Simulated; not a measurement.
# Pb4F4Sr2, r2SCAN: a self-consistent calculation at fixed positions

Program: an electronic-structure code (development build), plane waves with its own PAW datasets. The cell is a known structure type with other elements put in, then strained and with its atoms displaced. It was generated, and needn't be a real material.

## Input

Lengths are in Å, energies in eV and positions fractional. Keys for the starting density, mixing and convergence are left out.

```yaml
crystal:
  lattice:
    - [4.821087, -0.009804, 0.07793]
    - [-0.009804, 4.805487, -0.013939]
    - [0.188746, -0.033761, 11.698979]
  atoms:
    - { symbol: Pb, position: [0.00039, 0.514952, 0.869049] }
    - { symbol: Pb, position: [0.489611, 0.002496, 0.131783] }
    - { symbol: F, position: [0.995474, 0.006932, 0.004316] }
    - { symbol: F, position: [0.487658, 0.500905, 0.99969] }
    - { symbol: F, position: [0.997211, 0.507219, 0.626189] }
    - { symbol: F, position: [0.495262, 0.00903, 0.372311] }
    - { symbol: Sr, position: [0.997048, 0.500847, 0.255295] }
    - { symbol: Sr, position: [0.514109, 0.998619, 0.75373] }
    - { symbol: Pb, position: [0.995941, 0.008243, 0.498179] }
    - { symbol: Pb, position: [0.490349, 0.505802, 0.500126] }
kpoints:
  mp_grid: { grid: [4, 4, 2], shift: [0.5, 0.5, 0.0] }
magnetization:
  spin_polarized: false
scf:
  occupations: { method: gaussian, width: 0.1813 }
  lower_state_search: "off"
hamiltonian:
  pseudopotentials: { kind: paw }
  xc: r2scan
basis:
  ecutwfc: 500
```

## Result

- Free energy: -58032.7898 eV per cell, -5803.2790 eV per atom (its zero depends on the PAW datasets)
- Energy extrapolated to zero smearing: -58032.7394 eV per cell
- Valence electrons: 104
- k-points at the start of the run: 16
- Spin: not polarised

Electrons near each atom are the smooth valence density's integral over a sphere (radii in Å: Pb 1.40, F 0.96, Sr 1.40). The spheres may overlap, only waves up to 11 Å⁻¹ are summed, and the values aren't ionic charges.

| Atom | Electrons |
|---|---|
| Pb 1 | 11.80 |
| Pb 2 | 11.79 |
| F 3 | 6.62 |
| F 4 | 6.62 |
| F 5 | 6.65 |
| F 6 | 6.65 |
| Sr 7 | 7.93 |
| Sr 8 | 7.92 |
| Pb 9 | 11.90 |
| Pb 10 | 11.90 |

Long-wave Fourier components of the smooth valence density, as its integral over the cell times exp(-iG·r), in electrons:

| h k l | d, Å | Re | Im |
|---|---|---|---|
| 0 0 1 | 11.694 | -4.54 | -0.40 |
| 0 0 2 | 5.847 | 19.1 | 0.80 |
| 1 0 0 | 4.819 | 0.10 | -0.76 |
| 0 1 0 | 4.805 | 0.01 | 0.43 |
| 1 0 1 | 4.507 | -1.50 | 10.4 |
| 0 1 -1 | 4.454 | 1.72 | 11.8 |
| 0 1 1 | 4.436 | -0.92 | -10.8 |
| 1 0 -1 | 4.406 | 0.77 | -11.1 |
| 0 0 3 | 3.898 | -12.0 | -0.54 |
| 1 0 2 | 3.779 | -0.09 | 4.86 |
| 0 1 -2 | 3.723 | 0.13 | 5.59 |
| 0 1 2 | 3.702 | -0.62 | -6.55 |
| 1 0 -2 | 3.661 | 0.51 | -6.83 |
| 1 -1 0 | 3.409 | -10.2 | 0.45 |

This state isn't known to be the ground state.
